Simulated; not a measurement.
# I4O4H4Ca4, PBE: a self-consistent calculation at fixed positions

Program: an electronic-structure code (development build), plane waves with its own PAW datasets. The cell is a known structure type with other elements put in, then strained and with its atoms displaced. It was generated, and needn't be a real material.

## Input

Lengths are in Å, energies in eV and positions fractional. Keys for the starting density, mixing and convergence are left out.

```yaml
crystal:
  lattice:
    - [13.084968, 0.269209, -0.189881]
    - [0.081649, 4.048742, -0.082176]
    - [-0.08765, -0.125071, 6.077503]
  atoms:
    - { symbol: I, position: [0.13053, 0.747058, 0.519823] }
    - { symbol: I, position: [0.367309, 0.257872, 0.023973] }
    - { symbol: I, position: [0.63104, 0.745172, 0.987001] }
    - { symbol: I, position: [0.870044, 0.251549, 0.4895] }
    - { symbol: O, position: [0.452654, 0.738236, 0.77652] }
    - { symbol: O, position: [0.051088, 0.262068, 0.288206] }
    - { symbol: O, position: [0.950719, 0.765523, 0.702156] }
    - { symbol: O, position: [0.54998, 0.239537, 0.226423] }
    - { symbol: H, position: [0.921275, 0.76209, 0.921837] }
    - { symbol: H, position: [0.578861, 0.248114, 0.405686] }
    - { symbol: H, position: [0.421937, 0.761675, 0.591369] }
    - { symbol: H, position: [0.076468, 0.255283, 0.086783] }
    - { symbol: Ca, position: [0.200712, 0.249823, 0.745917] }
    - { symbol: Ca, position: [0.29453, 0.750816, 0.250409] }
    - { symbol: Ca, position: [0.703972, 0.262215, 0.754166] }
    - { symbol: Ca, position: [0.795513, 0.743953, 0.252237] }
kpoints:
  mp_grid: { grid: [2, 5, 3], shift: [0.5, 0.5, 0.5] }
magnetization:
  spin_polarized: false
scf:
  occupations: { method: methfessel_paxton, width: 0.0852 }
  lower_state_search: "off"
hamiltonian:
  pseudopotentials: { kind: paw }
  xc: pbe
basis:
  ecutwfc: 420
```

## Result

- Free energy: -39643.5633 eV per cell, -2477.7227 eV per atom (its zero depends on the PAW datasets)
- Energy extrapolated to zero smearing: -39643.5633 eV per cell
- Valence electrons: 136
- k-points at the start of the run: 15
- Spin: not polarised

Electrons near each atom are the smooth valence density's integral over a sphere (radii in Å: I 1.40, O 0.95, H 0.66, Ca 1.40). The spheres may overlap, only waves up to 11 Å⁻¹ are summed, and the values aren't ionic charges.

| Atom | Electrons |
|---|---|
| I 1 | 15.33 |
| I 2 | 15.31 |
| I 3 | 15.32 |
| I 4 | 15.30 |
| O 5 | 5.54 |
| O 6 | 5.49 |
| O 7 | 5.45 |
| O 8 | 5.58 |
| H 9 | 0.53 |
| H 10 | 0.74 |
| H 11 | 0.69 |
| H 12 | 0.60 |
| Ca 13 | 8.79 |
| Ca 14 | 8.75 |
| Ca 15 | 8.74 |
| Ca 16 | 8.77 |

Long-wave Fourier components of the smooth valence density, as its integral over the cell times exp(-iG·r), in electrons:

| h k l | d, Å | Re | Im |
|---|---|---|---|
| 1 0 0 | 13.073 | 0.44 | -0.06 |
| 2 0 0 | 6.537 | -12.1 | -0.72 |
| 0 0 1 | 6.072 | -1.38 | -0.33 |
| 1 0 -1 | 5.566 | -40.6 | -1.01 |
| 1 0 1 | 5.450 | -41.2 | 1.39 |
| 2 0 -1 | 4.511 | -9.40 | -0.74 |
| 2 0 1 | 4.388 | 6.56 | -0.01 |
| 3 0 0 | 4.358 | -0.17 | 0.23 |
| 0 1 0 | 4.044 | -2.02 | 0.01 |
| 1 1 0 | 3.907 | 0.49 | -0.28 |
| 1 -1 0 | 3.820 | 0.87 | 0.23 |
| 3 0 -1 | 3.588 | 35.0 | 1.36 |
| 2 1 0 | 3.502 | 19.1 | 0.24 |
| 3 0 1 | 3.495 | 35.1 | -1.65 |

This state isn't known to be the ground state.
